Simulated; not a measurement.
# Ni4Si2O8, a composed functional: a self-consistent calculation at fixed positions

Program: an electronic-structure code (development build), plane waves with its own PAW datasets. The cell matches entry 9005828 of the Crystallography Open Database, at 1.025 times its volume per atom.

## Input

Lengths are in Å, energies in eV and positions fractional. Keys for the starting density, mixing and convergence are left out.

```yaml
crystal:
  lattice:
    - [0.0, 4.078199, 4.078199]
    - [4.078199, 0.0, 4.078199]
    - [4.078199, 4.078199, 0.0]
  atoms:
    - { symbol: Ni, position: [0.625, 0.625, 0.625] }
    - { symbol: Ni, position: [0.125, 0.625, 0.625] }
    - { symbol: Ni, position: [0.625, 0.625, 0.125] }
    - { symbol: Ni, position: [0.625, 0.125, 0.625] }
    - { symbol: Si, position: [0.0, 0.0, 0.0] }
    - { symbol: Si, position: [0.25, 0.25, 0.25] }
    - { symbol: O, position: [0.368, 0.368, 0.368] }
    - { symbol: O, position: [0.354, 0.882, 0.882] }
    - { symbol: O, position: [0.368, 0.368, 0.896] }
    - { symbol: O, position: [0.882, 0.354, 0.882] }
    - { symbol: O, position: [0.896, 0.368, 0.368] }
    - { symbol: O, position: [0.882, 0.882, 0.882] }
    - { symbol: O, position: [0.368, 0.896, 0.368] }
    - { symbol: O, position: [0.882, 0.882, 0.354] }
kpoints:
  mp_grid: { grid: [4, 4, 4], shift: [0.0, 0.0, 0.0] }
magnetization:
  spin_polarized: false
scf:
  occupations: { method: gaussian, width: 0.0224 }
  lower_state_search: "off"
hamiltonian:
  pseudopotentials: { kind: paw }
  xc: { exchange: r2scan, correlation: pbe }
basis:
  ecutwfc: 500
```

## Result

- Free energy: -29205.9052 eV per cell, -2086.1361 eV per atom (its zero depends on the PAW datasets)
- Energy extrapolated to zero smearing: -29205.9003 eV per cell
- Valence electrons: 128
- k-points at the start of the run: 8
- Spin: not polarised

Electrons near each atom are the smooth valence density's integral over a sphere (radii in Å: Ni 1.38, Si 1.40, O 0.95). The spheres may overlap, only waves up to 11 Å⁻¹ are summed, and the values aren't ionic charges.

| Atom | Electrons |
|---|---|
| Ni 1 | 17.52 |
| Ni 2 | 17.52 |
| Ni 3 | 17.52 |
| Ni 4 | 17.52 |
| Si 5 | 6.56 |
| Si 6 | 6.56 |
| O 7 | 5.85 |
| O 8 | 5.85 |
| O 9 | 5.85 |
| O 10 | 5.85 |
| O 11 | 5.85 |
| O 12 | 5.85 |
| O 13 | 5.85 |
| O 14 | 5.85 |

Long-wave Fourier components of the smooth valence density, as its integral over the cell times exp(-iG·r), in electrons:

| h k l | d, Å | Re | Im |
|---|---|---|---|
| 0 0 1 | 4.709 | -18.1 | 18.1 |
| 0 1 0 | 4.709 | -18.1 | 18.1 |
| 1 0 0 | 4.709 | -18.1 | 18.1 |
| 1 1 1 | 4.709 | -18.1 | -18.1 |
| 0 1 -1 | 2.884 | 1.76 | 0.00 |
| 1 0 -1 | 2.884 | 1.76 | 0.00 |
| 1 1 2 | 2.884 | 1.76 | 0.00 |
| 1 2 1 | 2.884 | 1.76 | 0.00 |
| 1 -1 0 | 2.884 | 1.76 | 0.00 |
| 2 1 1 | 2.884 | 1.76 | 0.00 |
| 0 1 2 | 2.459 | 18.2 | 18.2 |
| 0 2 1 | 2.459 | 18.2 | 18.2 |
| 1 0 2 | 2.459 | 18.2 | 18.2 |
| 1 1 -1 | 2.459 | 18.2 | -18.2 |

This state isn't known to be the ground state.
